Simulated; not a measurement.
# Ca2GeSnCd2S8, PBE: a self-consistent calculation at fixed positions

Program: an electronic-structure code (development build), plane waves with its own PAW datasets. The cell is a crystal's, with a point defect. It was generated, and needn't be a real material.

## Input

Lengths are in Å, energies in eV and positions fractional. Keys for the starting density, mixing and convergence are left out.

```yaml
crystal:
  lattice:
    - [-10.464712, 0.033444, 0.13981]
    - [-0.027216, -4.96039, 2.936087]
    - [-0.060366, 5.054201, 3.084523]
  atoms:
    - { symbol: Ca, position: [0.99855, 0.001752, 0.996972] }
    - { symbol: Ca, position: [0.500711, 0.990724, 0.988494] }
    - { symbol: Ge, position: [0.755452, 0.734894, 0.292251] }
    - { symbol: Sn, position: [0.257102, 0.277614, 0.719743] }
    - { symbol: Cd, position: [0.747643, 0.395643, 0.730597] }
    - { symbol: Cd, position: [0.254093, 0.724285, 0.381278] }
    - { symbol: S, position: [0.926862, 0.535863, 0.081535] }
    - { symbol: S, position: [0.07019, 0.091608, 0.535519] }
    - { symbol: S, position: [0.581992, 0.544462, 0.081257] }
    - { symbol: S, position: [0.425042, 0.077602, 0.519499] }
    - { symbol: S, position: [0.75064, 0.107481, 0.290867] }
    - { symbol: S, position: [0.253331, 0.293424, 0.093369] }
    - { symbol: S, position: [0.75162, 0.804205, 0.67593] }
    - { symbol: S, position: [0.250146, 0.693987, 0.812887] }
kpoints:
  mp_grid: { grid: [2, 4, 4], shift: [0.0, 0.5, 0.0] }
magnetization:
  spin_polarized: false
scf:
  occupations: { method: fermi_dirac }
  lower_state_search: "off"
hamiltonian:
  pseudopotentials: { kind: paw }
  xc: pbe
basis:
  ecutwfc: 420
```

## Result

- Free energy: -37687.8935 eV per cell, -2691.9924 eV per atom (its zero depends on the PAW datasets)
- Energy extrapolated to zero smearing: -37687.8935 eV per cell
- Valence electrons: 136
- k-points at the start of the run: 16
- Spin: not polarised

Electrons near each atom are the smooth valence density's integral over a sphere (radii in Å: Ca 1.40, Ge 1.40, Sn 1.40, Cd 1.40, S 1.32). The spheres may overlap, only waves up to 11 Å⁻¹ are summed, and the values aren't ionic charges.

| Atom | Electrons |
|---|---|
| Ca 1 | 8.31 |
| Ca 2 | 8.30 |
| Ge 3 | 13.72 |
| Sn 4 | 13.19 |
| Cd 5 | 18.87 |
| Cd 6 | 18.90 |
| S 7 | 5.43 |
| S 8 | 5.42 |
| S 9 | 5.42 |
| S 10 | 5.61 |
| S 11 | 5.54 |
| S 12 | 5.69 |
| S 13 | 5.50 |
| S 14 | 5.54 |

Long-wave Fourier components of the smooth valence density, as its integral over the cell times exp(-iG·r), in electrons:

| h k l | d, Å | Re | Im |
|---|---|---|---|
| 1 0 0 | 10.461 | -0.70 | 0.66 |
| 2 0 0 | 5.231 | -49.6 | 2.47 |
| 0 0 1 | 5.227 | -3.10 | 4.01 |
| 0 1 0 | 5.090 | -2.59 | 6.63 |
| 0 1 -1 | 5.005 | -31.8 | 0.41 |
| 1 0 1 | 4.728 | -1.15 | 7.49 |
| 1 0 -1 | 4.626 | 1.86 | 9.02 |
| 1 1 0 | 4.614 | 0.16 | -9.65 |
| 1 -1 0 | 4.540 | -0.03 | -9.01 |
| 1 -1 1 | 4.526 | 19.9 | 0.31 |
| 1 1 -1 | 4.505 | -19.3 | -0.64 |
| 2 0 1 | 3.749 | 29.0 | -6.66 |
| 2 1 0 | 3.686 | 27.3 | -8.46 |
| 2 0 -1 | 3.648 | 26.5 | 4.37 |

This state isn't known to be the ground state.
